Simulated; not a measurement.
# F5MgPd, PBE: a self-consistent calculation at fixed positions

Program: an electronic-structure code (development build), plane waves with its own PAW datasets. The cell is a crystal's, with a point defect. It was generated, and needn't be a real material.

## Input

Lengths are in Å, energies in eV and positions fractional. Keys for the starting density, mixing and convergence are left out.

```yaml
crystal:
  lattice:
    - [2.539566, 4.398695, -0.000126]
    - [-2.539888, 4.398881, -0.000593]
    - [0.000529, -2.9329, 4.582035]
  atoms:
    - { symbol: F, position: [0.211016, 0.613307, 0.755193] }
    - { symbol: F, position: [0.625572, 0.902809, 0.773358] }
    - { symbol: F, position: [0.774298, 0.346386, 0.227743] }
    - { symbol: F, position: [0.075545, 0.754456, 0.226676] }
    - { symbol: F, position: [0.318454, 0.130186, 0.1894] }
    - { symbol: Mg, position: [0.567385, 0.479942, 0.500888] }
    - { symbol: Pd, position: [0.004855, 0.987675, 0.99646] }
kpoints:
  mp_grid: { grid: [4, 4, 4], shift: [0.0, 0.0, 0.0] }
magnetization:
  spin_polarized: false
scf:
  occupations: { method: fermi_dirac }
  lower_state_search: "off"
hamiltonian:
  pseudopotentials: { kind: paw }
  xc: pbe
total_charge: -1
basis:
  ecutwfc: 420
```

## Result

- Free energy: -12931.6784 eV per cell, -1847.3826 eV per atom (its zero depends on the PAW datasets)
- Energy extrapolated to zero smearing: -12931.6769 eV per cell
- Valence electrons: 64
- k-points at the start of the run: 36
- Spin: not polarised

Electrons near each atom are the smooth valence density's integral over a sphere (radii in Å: F 0.96, Mg 1.40, Pd 1.40). The spheres may overlap, only waves up to 11 Å⁻¹ are summed, and the values aren't ionic charges.

| Atom | Electrons |
|---|---|
| F 1 | 6.77 |
| F 2 | 6.79 |
| F 3 | 6.84 |
| F 4 | 6.79 |
| F 5 | 6.86 |
| Mg 6 | 9.14 |
| Pd 7 | 18.95 |

Long-wave Fourier components of the smooth valence density, as its integral over the cell times exp(-iG·r), in electrons:

| h k l | d, Å | Re | Im |
|---|---|---|---|
| 0 0 1 | 4.582 | 11.8 | -5.49 |
| 1 1 -1 | 4.190 | 11.7 | 7.56 |
| 1 0 0 | 4.190 | 7.93 | -1.21 |
| 0 1 0 | 4.189 | 7.43 | 4.34 |
| 0 1 -1 | 3.705 | 32.5 | 0.96 |
| 1 0 -1 | 3.705 | 19.8 | 1.67 |
| 1 1 0 | 3.705 | 18.8 | 4.11 |
| 1 1 -2 | 2.708 | 18.3 | -7.58 |
| 1 0 1 | 2.708 | 15.9 | -9.53 |
| 0 1 1 | 2.708 | 9.85 | 0.97 |
| 1 2 -1 | 2.540 | 4.95 | -3.58 |
| 1 -1 0 | 2.540 | 5.93 | -7.93 |
| 2 1 -1 | 2.540 | 1.45 | -1.58 |
| 0 1 -2 | 2.332 | 5.53 | -3.82 |

This state isn't known to be the ground state.
